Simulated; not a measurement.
# LuS2Na, r2SCAN: a self-consistent calculation at fixed positions

Program: an electronic-structure code (development build), plane waves with its own PAW datasets. The cell matches entry 4030533 of the Crystallography Open Database, at 0.981 times its volume per atom.

## Input

Lengths are in Å, energies in eV and positions fractional. Keys for the starting density, mixing and convergence are left out.

```yaml
crystal:
  lattice:
    - [1.93137335, 1.11508205, 6.52711084]
    - [-1.93137335, 1.11508205, 6.52711084]
    - [0.0, -2.23015417, 6.52711084]
  atoms:
    - { symbol: Lu, position: [0.0, 0.0, 0.0] }
    - { symbol: S, position: [0.25716, 0.25716, 0.25716] }
    - { symbol: S, position: [0.74284, 0.74284, 0.74284] }
    - { symbol: Na, position: [0.5, 0.5, 0.5] }
kpoints:
  mp_grid: { grid: [6, 6, 6], shift: [0.5, 0.5, 0.5] }
magnetization:
  spin_polarized: false
scf:
  occupations: { method: fermi_dirac }
  lower_state_search: "off"
hamiltonian:
  pseudopotentials: { kind: paw }
  xc: r2scan
basis:
  ecutwfc: 500
```

## Result

- Free energy: -18052.3809 eV per cell, -4513.0952 eV per atom (its zero depends on the PAW datasets)
- Energy extrapolated to zero smearing: -18052.3809 eV per cell
- Valence electrons: 46
- k-points at the start of the run: 28
- Spin: not polarised

Electrons near each atom are the smooth valence density's integral over a sphere (radii in Å: Lu 1.40, S 1.32, Na 1.40). The spheres may overlap, only waves up to 11 Å⁻¹ are summed, and the values aren't ionic charges.

| Atom | Electrons |
|---|---|
| Lu 1 | 22.87 |
| S 2 | 5.47 |
| S 3 | 5.47 |
| Na 4 | 8.30 |

Long-wave Fourier components of the smooth valence density, as its integral over the cell times exp(-iG·r), in electrons:

| h k l | d, Å | Re | Im |
|---|---|---|---|
| 1 1 1 | 6.527 | 15.7 | 0.00 |
| 0 1 0 | 3.297 | 10.9 | 0.00 |
| 1 0 0 | 3.297 | 10.9 | 0.00 |
| 0 0 1 | 3.297 | 10.9 | 0.00 |
| 2 2 2 | 3.264 | 18.9 | 0.00 |
| 0 1 1 | 3.166 | 18.6 | 0.00 |
| 1 0 1 | 3.166 | 18.6 | 0.00 |
| 1 1 0 | 3.166 | 18.6 | 0.00 |
| 1 1 2 | 2.762 | 27.3 | 0.00 |
| 1 2 1 | 2.762 | 27.3 | 0.00 |
| 2 1 1 | 2.762 | 27.3 | 0.00 |
| 1 2 2 | 2.544 | 8.37 | 0.00 |
| 2 1 2 | 2.544 | 8.37 | 0.00 |
| 2 2 1 | 2.544 | 8.37 | 0.00 |

This state isn't known to be the ground state.
